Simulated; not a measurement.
# Sn2CaTeO6, r2SCAN: a self-consistent calculation at fixed positions

Program: an electronic-structure code (development build), plane waves with its own PAW datasets. The cell is a known structure type with other elements put in, at an estimated volume. It was generated, and needn't be a real material.

## Input

Lengths are in Å, energies in eV and positions fractional. Keys for the starting density, mixing and convergence are left out.

```yaml
crystal:
  lattice:
    - [0.0, 3.914439, 3.914439]
    - [3.914439, 0.0, 3.914439]
    - [3.914439, 3.914439, 0.0]
  atoms:
    - { symbol: Sn, position: [0.25, 0.25, 0.25] }
    - { symbol: Sn, position: [0.75, 0.75, 0.75] }
    - { symbol: Ca, position: [0.0, 0.0, 0.0] }
    - { symbol: Te, position: [0.5, 0.5, 0.5] }
    - { symbol: O, position: [0.731, 0.269, 0.269] }
    - { symbol: O, position: [0.269, 0.731, 0.269] }
    - { symbol: O, position: [0.269, 0.731, 0.731] }
    - { symbol: O, position: [0.731, 0.269, 0.731] }
    - { symbol: O, position: [0.269, 0.269, 0.731] }
    - { symbol: O, position: [0.731, 0.731, 0.269] }
kpoints:
  mp_grid: { grid: [4, 4, 4], shift: [0.0, 0.0, 0.0] }
magnetization:
  spin_polarized: false
scf:
  occupations: { method: gaussian, width: 0.1191 }
  lower_state_search: "off"
hamiltonian:
  pseudopotentials: { kind: paw }
  xc: r2scan
total_charge: 1
basis:
  ecutwfc: 500
```

## Result

- Free energy: -24313.7159 eV per cell, -2431.3716 eV per atom (its zero depends on the PAW datasets)
- Energy extrapolated to zero smearing: -24313.7046 eV per cell
- Valence electrons: 89
- k-points at the start of the run: 8
- Spin: not polarised

Electrons near each atom are the smooth valence density's integral over a sphere (radii in Å: Sn 1.40, Ca 1.40, Te 1.40, O 0.95). The spheres may overlap, only waves up to 11 Å⁻¹ are summed, and the values aren't ionic charges.

| Atom | Electrons |
|---|---|
| Sn 1 | 11.73 |
| Sn 2 | 11.73 |
| Ca 3 | 9.26 |
| Te 4 | 16.77 |
| O 5 | 5.84 |
| O 6 | 5.84 |
| O 7 | 5.84 |
| O 8 | 5.84 |
| O 9 | 5.84 |
| O 10 | 5.84 |

Long-wave Fourier components of the smooth valence density, as its integral over the cell times exp(-iG·r), in electrons:

| h k l | d, Å | Re | Im |
|---|---|---|---|
| 0 1 0 | 4.520 | -8.25 | 0.00 |
| 1 0 0 | 4.520 | -8.25 | 0.00 |
| 1 1 1 | 4.520 | -8.25 | 0.00 |
| 0 0 1 | 4.520 | -8.25 | 0.00 |
| 1 1 0 | 3.914 | 9.16 | 0.00 |
| 0 1 1 | 3.914 | 9.16 | 0.00 |
| 1 0 1 | 3.914 | 9.16 | 0.00 |
| 1 2 1 | 2.768 | 20.8 | 0.00 |
| 1 -1 0 | 2.768 | 20.8 | 0.00 |
| 2 1 1 | 2.768 | 20.8 | 0.00 |
| 0 1 -1 | 2.768 | 20.8 | 0.00 |
| 1 0 -1 | 2.768 | 20.8 | 0.00 |
| 1 1 2 | 2.768 | 20.8 | 0.00 |
| 1 2 0 | 2.361 | -2.01 | 0.00 |

This state isn't known to be the ground state.
